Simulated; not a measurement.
# Zr2Au, PBE: a self-consistent calculation at fixed positions

Program: an electronic-structure code (development build), plane waves with its own PAW datasets. The cell is a known structure type with other elements put in, at an estimated volume. It was generated, and needn't be a real material.

## Input

Lengths are in Å, energies in eV and positions fractional. Keys for the starting density, mixing and convergence are left out.

```yaml
crystal:
  lattice:
    - [0.0, 3.232068, 0.0]
    - [3.232068, 0.0, 0.0]
    - [1.616034, 1.616034, -5.975353]
  atoms:
    - { symbol: Zr, position: [0.33, 0.33, 0.34] }
    - { symbol: Zr, position: [0.67, 0.67, 0.66] }
    - { symbol: Au, position: [0.0, 0.0, 0.0] }
kpoints:
  mp_grid: { grid: [6, 6, 3], shift: [0.5, 0.5, 0.5] }
magnetization:
  spin_polarized: false
scf:
  occupations: { method: fermi_dirac }
  lower_state_search: "off"
hamiltonian:
  pseudopotentials: { kind: paw }
  xc: pbe
basis:
  ecutwfc: 420
```

## Result

- Free energy: -21518.0651 eV per cell, -7172.6884 eV per atom (its zero depends on the PAW datasets)
- Energy extrapolated to zero smearing: -21518.0333 eV per cell
- Valence electrons: 43
- k-points at the start of the run: 33
- Spin: not polarised

Electrons near each atom are the smooth valence density's integral over a sphere (radii in Å: Zr 1.40, Au 1.40). The spheres may overlap, only waves up to 11 Å⁻¹ are summed, and the values aren't ionic charges.

| Atom | Electrons |
|---|---|
| Zr 1 | 10.09 |
| Zr 2 | 10.09 |
| Au 3 | 17.87 |

Long-wave Fourier components of the smooth valence density, as its integral over the cell times exp(-iG·r), in electrons:

| h k l | d, Å | Re | Im |
|---|---|---|---|
| 0 0 1 | 5.975 | 6.11 | 0.00 |
| 0 1 0 | 3.120 | 6.22 | 0.00 |
| 0 1 1 | 3.120 | 6.22 | 0.00 |
| 1 0 0 | 3.120 | 6.22 | 0.00 |
| 1 0 1 | 3.120 | 6.22 | 0.00 |
| 0 0 2 | 2.988 | 6.81 | 0.00 |
| 0 1 2 | 2.510 | 19.0 | 0.00 |
| 0 1 -1 | 2.510 | 19.0 | 0.00 |
| 1 0 2 | 2.510 | 19.0 | 0.00 |
| 1 0 -1 | 2.510 | 19.0 | 0.00 |
| 1 1 1 | 2.285 | 16.6 | 0.00 |
| 1 -1 0 | 2.285 | 16.6 | 0.00 |
| 1 1 0 | 2.135 | 4.02 | 0.00 |
| 1 1 2 | 2.135 | 4.03 | 0.00 |

This state isn't known to be the ground state.
